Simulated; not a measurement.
# S6P2Ag2, PBEsol: a self-consistent calculation at fixed positions

Program: an electronic-structure code (development build), plane waves with its own PAW datasets. The cell is strained, with displaced atoms. It was generated, and needn't be a real material.

## Input

Lengths are in Å, energies in eV and positions fractional. Keys for the starting density, mixing and convergence are left out.

```yaml
crystal:
  lattice:
    - [5.623009, 3.516475, 0.038478]
    - [5.603974, -3.485984, 0.067595]
    - [1.511658, -3.474546, -5.390392]
  atoms:
    - { symbol: S, position: [0.17914, 0.134744, 0.052634] }
    - { symbol: S, position: [0.849335, 0.831405, 0.983425] }
    - { symbol: P, position: [0.32952, 0.939714, 0.420239] }
    - { symbol: P, position: [0.618882, 0.085322, 0.559994] }
    - { symbol: S, position: [0.302757, 0.205911, 0.489571] }
    - { symbol: S, position: [0.712417, 0.792529, 0.517842] }
    - { symbol: S, position: [0.290465, 0.657154, 0.63754] }
    - { symbol: S, position: [0.73849, 0.341182, 0.369381] }
    - { symbol: Ag, position: [0.283364, 0.723166, 0.023761] }
    - { symbol: Ag, position: [0.760814, 0.257385, 0.010006] }
kpoints:
  mp_grid: { grid: [3, 4, 4], shift: [0.0, 0.0, 0.0] }
magnetization:
  spin_polarized: false
scf:
  occupations: { method: fermi_dirac }
  lower_state_search: "off"
hamiltonian:
  pseudopotentials: { kind: paw }
  xc: pbesol
basis:
  ecutwfc: 420
```

## Result

- Free energy: -21832.7165 eV per cell, -2183.2717 eV per atom (its zero depends on the PAW datasets)
- Energy extrapolated to zero smearing: -21832.7150 eV per cell
- Valence electrons: 84
- k-points at the start of the run: 26
- Spin: not polarised

Electrons near each atom are the smooth valence density's integral over a sphere (radii in Å: S 1.32, P 1.39, Ag 1.40). The spheres may overlap, only waves up to 11 Å⁻¹ are summed, and the values aren't ionic charges.

| Atom | Electrons |
|---|---|
| S 1 | 5.47 |
| S 2 | 5.16 |
| P 3 | 5.92 |
| P 4 | 5.93 |
| S 5 | 6.03 |
| S 6 | 5.66 |
| S 7 | 5.52 |
| S 8 | 5.30 |
| Ag 9 | 17.95 |
| Ag 10 | 17.96 |

Long-wave Fourier components of the smooth valence density, as the integral over the cell of the density times exp(-iG·r), in electrons:

| h k l | d, Å | Re | Im |
|---|---|---|---|
| 1 0 0 | 5.533 | -5.99 | -0.42 |
| 0 1 1 | 5.483 | -8.60 | 0.23 |
| 0 0 1 | 5.419 | 20.4 | -4.61 |
| 1 1 0 | 5.418 | 27.1 | -3.04 |
| 0 1 0 | 4.894 | 5.07 | -0.01 |
| 1 0 -1 | 4.878 | 8.59 | 1.02 |
| 1 1 1 | 4.459 | 24.9 | -5.13 |
| 1 -1 -1 | 3.501 | -15.4 | 2.53 |
| 1 1 -1 | 3.411 | 32.7 | 0.69 |
| 1 0 1 | 3.307 | 5.96 | -0.02 |
| 2 1 0 | 3.302 | -6.06 | -0.40 |
| 1 2 1 | 3.285 | -8.18 | -0.13 |
| 0 1 2 | 3.281 | 9.26 | -0.34 |
| 1 -1 0 | 2.952 | -21.6 | 3.38 |

This state isn't known to be the ground state.
